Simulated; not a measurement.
# Tl4Mn2O8, r2SCAN: a self-consistent calculation at fixed positions

Program: an electronic-structure code (development build), plane waves with its own PAW datasets. The cell is a known structure type with other elements put in, at an estimated volume. It was generated, and needn't be a real material.

## Input

Lengths are in Å, energies in eV and positions fractional. Keys for the starting density, mixing and convergence are left out.

```yaml
crystal:
  lattice:
    - [6.24491119, 0.0, 0.0]
    - [-3.12245559, 5.40825654, 0.0]
    - [0.0, 0.0, 8.07572908]
  atoms:
    - { symbol: Tl, position: [0.0, 0.0, 0.0] }
    - { symbol: Tl, position: [0.0, 0.0, 0.5] }
    - { symbol: Tl, position: [0.66667, 0.33333, 0.17374] }
    - { symbol: Tl, position: [0.33333, 0.66667, 0.82626] }
    - { symbol: Mn, position: [0.66667, 0.33333, 0.6878] }
    - { symbol: Mn, position: [0.33333, 0.66667, 0.3122] }
    - { symbol: O, position: [0.66667, 0.33333, 0.478] }
    - { symbol: O, position: [0.33333, 0.66667, 0.522] }
    - { symbol: O, position: [0.1852, 0.8148, 0.235] }
    - { symbol: O, position: [0.1852, 0.3704, 0.235] }
    - { symbol: O, position: [0.6296, 0.8148, 0.235] }
    - { symbol: O, position: [0.8148, 0.1852, 0.765] }
    - { symbol: O, position: [0.3704, 0.1852, 0.765] }
    - { symbol: O, position: [0.8148, 0.6296, 0.765] }
kpoints:
  mp_grid: { grid: [4, 4, 3], shift: [0.0, 0.0, 0.5] }
magnetization:
  spin_polarized: false
scf:
  occupations: { method: methfessel_paxton, width: 0.0636 }
  lower_state_search: "off"
hamiltonian:
  pseudopotentials: { kind: paw }
  xc: r2scan
basis:
  ecutwfc: 500
```

## Result

- Free energy: -58185.6924 eV per cell, -4156.1209 eV per atom (its zero depends on the PAW datasets)
- Energy extrapolated to zero smearing: -58185.6921 eV per cell
- Valence electrons: 130
- k-points at the start of the run: 9
- Spin: not polarised

Electrons near each atom are the smooth valence density's integral over a sphere (radii in Å: Tl 1.40, Mn 1.40, O 0.95). The spheres may overlap, only waves up to 11 Å⁻¹ are summed, and the values aren't ionic charges.

| Atom | Electrons |
|---|---|
| Tl 1 | 11.11 |
| Tl 2 | 11.06 |
| Tl 3 | 11.09 |
| Tl 4 | 11.09 |
| Mn 5 | 16.88 |
| Mn 6 | 16.88 |
| O 7 | 5.61 |
| O 8 | 5.61 |
| O 9 | 5.58 |
| O 10 | 5.58 |
| O 11 | 5.58 |
| O 12 | 5.58 |
| O 13 | 5.58 |
| O 14 | 5.58 |

Long-wave Fourier components of the smooth valence density, as its integral over the cell times exp(-iG·r), in electrons:

| h k l | d, Å | Re | Im |
|---|---|---|---|
| 0 0 1 | 8.076 | -8.16 | 0.00 |
| 0 1 0 | 5.408 | -6.94 | 0.00 |
| 1 -1 0 | 5.408 | -6.94 | 0.00 |
| 1 0 0 | 5.408 | -6.94 | 0.00 |
| 0 1 1 | 4.494 | 21.2 | 0.00 |
| 0 1 -1 | 4.494 | -9.93 | 0.00 |
| 1 0 1 | 4.494 | -9.93 | 0.00 |
| 1 0 -1 | 4.494 | 21.2 | 0.00 |
| 1 -1 1 | 4.494 | 21.2 | 0.00 |
| 1 -1 -1 | 4.494 | -9.93 | 0.00 |
| 0 0 2 | 4.038 | -29.4 | 0.00 |
| 0 1 2 | 3.236 | 1.85 | 0.00 |
| 0 1 -2 | 3.236 | 40.5 | 0.00 |
| 1 0 2 | 3.236 | 40.5 | 0.00 |

This state isn't known to be the ground state.
